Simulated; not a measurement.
# CdHgO2, r2SCAN: a self-consistent calculation at fixed positions

Program: an electronic-structure code (development build), plane waves with its own PAW datasets. The cell matches entry 2002689 of the Crystallography Open Database, at 0.971 times its volume per atom.

## Input

Lengths are in Å, energies in eV and positions fractional. Keys for the starting density, mixing and convergence are left out.

```yaml
crystal:
  lattice:
    - [2.937701, 1.709244, 0.0]
    - [2.937701, -1.709244, 0.0]
    - [0.127956, 0.0, -5.81755]
  atoms:
    - { symbol: Cd, position: [0.0, 0.0, 0.0] }
    - { symbol: Hg, position: [0.5, 0.5, 0.5] }
    - { symbol: O, position: [0.3343, 0.3343, 0.2067] }
    - { symbol: O, position: [0.6657, 0.6657, 0.7933] }
kpoints:
  mp_grid: { grid: [6, 6, 3], shift: [0.0, 0.0, 0.0] }
magnetization:
  spin_polarized: false
scf:
  occupations: { method: tetrahedron }
  lower_state_search: "off"
hamiltonian:
  pseudopotentials: { kind: paw }
  xc: r2scan
basis:
  ecutwfc: 500
```

## Result

- Free energy: -23231.3266 eV per cell, -5807.8316 eV per atom (its zero depends on the PAW datasets)
- Valence electrons: 52
- k-points at the start of the run: 34
- Spin: not polarised

Electrons near each atom are the smooth valence density's integral over a sphere (radii in Å: Cd 1.40, Hg 1.40, O 0.95). The spheres may overlap, only waves up to 11 Å⁻¹ are summed, and the values aren't ionic charges.

| Atom | Electrons |
|---|---|
| Cd 1 | 18.72 |
| Hg 2 | 18.82 |
| O 3 | 5.67 |
| O 4 | 5.67 |

Long-wave Fourier components of the smooth valence density, as its integral over the cell times exp(-iG·r), in electrons:

| h k l | d, Å | Re | Im |
|---|---|---|---|
| 0 0 1 | 5.818 | 3.38 | 0.00 |
| 0 1 0 | 2.955 | -3.44 | 0.00 |
| 1 0 0 | 2.955 | -3.44 | 0.00 |
| 1 1 0 | 2.937 | 21.2 | 0.00 |
| 0 0 2 | 2.909 | 17.8 | 0.00 |
| 0 1 1 | 2.646 | 15.5 | 0.00 |
| 1 0 1 | 2.646 | 15.5 | 0.00 |
| 1 1 1 | 2.645 | 6.98 | 0.00 |
| 0 1 -1 | 2.623 | 28.9 | 0.00 |
| 1 0 -1 | 2.623 | 28.9 | 0.00 |
| 1 1 -1 | 2.599 | -6.51 | 0.00 |
| 1 1 2 | 2.090 | 24.1 | 0.00 |
| 0 1 2 | 2.084 | 1.30 | 0.00 |
| 1 0 2 | 2.084 | 1.30 | 0.00 |

This state isn't known to be the ground state.
